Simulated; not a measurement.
# Cr3P3Tl3, a composed functional +U: a self-consistent calculation at fixed positions

Program: an electronic-structure code (development build), plane waves with its own PAW datasets. The cell is a known structure type with other elements put in, then strained and with its atoms displaced. It was generated, and needn't be a real material.

## Input

Lengths are in Å, energies in eV and positions fractional. Keys for the starting density, mixing and convergence are left out.

```yaml
crystal:
  lattice:
    - [7.170138, -0.020426, -0.332399]
    - [-3.602759, 6.389097, 0.131648]
    - [-0.170858, -0.020508, 3.690866]
  atoms:
    - { symbol: Cr, position: [0.182934, 0.968395, 0.977779] }
    - { symbol: Cr, position: [0.73547, 0.733243, 0.043577] }
    - { symbol: Cr, position: [0.942007, 0.216868, 0.029462] }
    - { symbol: P, position: [0.321824, 0.645058, 0.927749] }
    - { symbol: P, position: [0.659316, 0.340011, 0.956539] }
    - { symbol: Tl, position: [0.595246, 0.994023, 0.518635] }
    - { symbol: Tl, position: [0.396011, 0.402776, 0.553488] }
    - { symbol: Tl, position: [0.04502, 0.626359, 0.541016] }
    - { symbol: P, position: [0.965492, 0.012414, 0.508938] }
kpoints:
  mp_grid: { grid: [3, 3, 5], shift: [0.0, 0.5, 0.5] }
magnetization:
  spin_polarized: false
scf:
  occupations: { method: fermi_dirac, width: 0.0118 }
  lower_state_search: "off"
hamiltonian:
  pseudopotentials: { kind: paw }
  xc: { exchange: { slater: 0.84, pbe: 0.16 }, correlation: pbe }
  hubbard:
    projectors: all-electron-ortho-atomic
    sites: [{ species: Cr, l: d, u_eff: 6.82 }]
basis:
  ecutwfc: 420
```

## Result

- Free energy: -45401.0683 eV per cell, -5044.5631 eV per atom (its zero depends on the PAW datasets)
- Energy extrapolated to zero smearing: -45401.0677 eV per cell
- Valence electrons: 96
- k-points at the start of the run: 23
- Spin: not polarised

Electrons near each atom are the smooth valence density's integral over a sphere (radii in Å: Cr 1.40, P 1.39, Tl 1.40). The spheres may overlap, only waves up to 11 Å⁻¹ are summed, and the values aren't ionic charges.

| Atom | Electrons |
|---|---|
| Cr 1 | 13.14 |
| Cr 2 | 13.05 |
| Cr 3 | 13.21 |
| P 4 | 4.63 |
| P 5 | 4.36 |
| Tl 6 | 11.41 |
| Tl 7 | 11.41 |
| Tl 8 | 11.51 |
| P 9 | 4.82 |

Eigenvalues of the Hubbard occupation matrices (for one spin):

- Cr 1 3d: 0.06 0.06 0.56 0.93 0.94
- Cr 2 3d: 0.06 0.10 0.40 0.94 0.96
- Cr 3 3d: 0.08 0.11 0.45 0.92 0.95

Long-wave Fourier components of the smooth valence density, as its integral over the cell times exp(-iG·r), in electrons:

| h k l | d, Å | Re | Im |
|---|---|---|---|
| 0 1 0 | 6.378 | 7.27 | 4.11 |
| 1 -1 0 | 6.252 | 6.24 | 2.69 |
| 1 0 0 | 6.218 | 8.46 | 2.57 |
| 0 0 1 | 3.679 | 8.76 | 4.40 |
| 1 -2 0 | 3.665 | -15.5 | -1.87 |
| 1 1 0 | 3.644 | 0.56 | 1.12 |
| 2 -1 0 | 3.574 | -18.7 | -0.21 |
| 1 0 -1 | 3.293 | 6.65 | 8.01 |
| 1 -1 -1 | 3.280 | 8.69 | 0.42 |
| 0 1 -1 | 3.203 | 9.34 | 2.39 |
| 0 2 0 | 3.189 | 0.97 | -2.51 |
| 0 1 1 | 3.171 | 10.1 | -1.33 |
| 2 -2 0 | 3.126 | 3.98 | -6.48 |
| 2 0 0 | 3.109 | 1.72 | -5.53 |

A later search on this cell and these settings reached a lower state, so the state above isn't the ground state.
